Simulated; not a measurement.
# ErZn12, PBE: a self-consistent calculation at fixed positions

Program: an electronic-structure code (development build), plane waves with its own PAW datasets. The cell is disordered. It was generated, and needn't be a real material.

## Input

Lengths are in Å, energies in eV and positions fractional. Keys for the starting density, mixing and convergence are left out.

```yaml
crystal:
  lattice:
    - [5.753757, -1.534273, -0.36468]
    - [-1.126332, 6.323137, -0.567168]
    - [-0.26737, 0.549468, 6.249085]
  atoms:
    - { symbol: Er, position: [0.956864, 0.597545, 0.01824] }
    - { symbol: Zn, position: [0.552999, 0.963279, 0.475052] }
    - { symbol: Zn, position: [0.560425, 0.69566, 0.761554] }
    - { symbol: Zn, position: [0.970085, 0.025476, 0.401187] }
    - { symbol: Zn, position: [0.62784, 0.140979, 0.121233] }
    - { symbol: Zn, position: [0.961933, 0.051069, 0.003032] }
    - { symbol: Zn, position: [0.596693, 0.747486, 0.162762] }
    - { symbol: Zn, position: [0.19781, 0.876161, 0.677666] }
    - { symbol: Zn, position: [0.78597, 0.614507, 0.483774] }
    - { symbol: Zn, position: [0.245423, 0.557572, 0.413887] }
    - { symbol: Zn, position: [0.383722, 0.35811, 0.983424] }
    - { symbol: Zn, position: [0.03, 0.310468, 0.697873] }
    - { symbol: Zn, position: [0.408384, 0.263761, 0.371027] }
kpoints:
  mp_grid: { grid: [4, 3, 3], shift: [0.5, 0.5, 0.0] }
magnetization:
  spin_polarized: false
scf:
  occupations: { method: fermi_dirac }
  lower_state_search: "off"
hamiltonian:
  pseudopotentials: { kind: paw }
  xc: pbe
basis:
  ecutwfc: 420
```

## Result

- Free energy: -51912.9197 eV per cell, -3993.3015 eV per atom (its zero depends on the PAW datasets)
- Energy extrapolated to zero smearing: -51912.5862 eV per cell
- Valence electrons: 166
- k-points at the start of the run: 18
- Spin: not polarised

Electrons near each atom are the smooth valence density's integral over a sphere (radii in Å: Er 1.40, Zn 1.40). The spheres may overlap, only waves up to 11 Å⁻¹ are summed, and the values aren't ionic charges.

| Atom | Electrons |
|---|---|
| Er 1 | 20.01 |
| Zn 2 | 11.60 |
| Zn 3 | 11.42 |
| Zn 4 | 11.60 |
| Zn 5 | 11.44 |
| Zn 6 | 11.47 |
| Zn 7 | 11.67 |
| Zn 8 | 11.29 |
| Zn 9 | 11.43 |
| Zn 10 | 11.43 |
| Zn 11 | 11.48 |
| Zn 12 | 11.32 |
| Zn 13 | 11.47 |

Long-wave Fourier components of the smooth valence density, as its integral over the cell times exp(-iG·r), in electrons:

| h k l | d, Å | Re | Im |
|---|---|---|---|
| 0 0 1 | 6.222 | -0.07 | -9.77 |
| 0 1 0 | 5.858 | -3.60 | 10.4 |
| 1 0 0 | 5.378 | 2.71 | 5.53 |
| 1 -1 0 | 5.185 | 11.8 | 7.11 |
| 0 1 -1 | 4.378 | -3.26 | 0.63 |
| 1 0 -1 | 4.369 | -1.84 | -1.70 |
| 0 1 1 | 4.161 | -17.1 | -9.03 |
| 1 -1 -1 | 4.160 | 3.63 | -4.33 |
| 1 -1 1 | 3.828 | -1.41 | -8.32 |
| 1 0 1 | 3.823 | 19.3 | 23.5 |
| 1 1 0 | 3.329 | -15.7 | 6.64 |
| 1 -2 0 | 3.193 | -1.25 | 14.7 |
| 0 0 2 | 3.111 | 30.3 | -0.21 |
| 1 1 -1 | 3.082 | -28.3 | 4.83 |

This state isn't known to be the ground state.
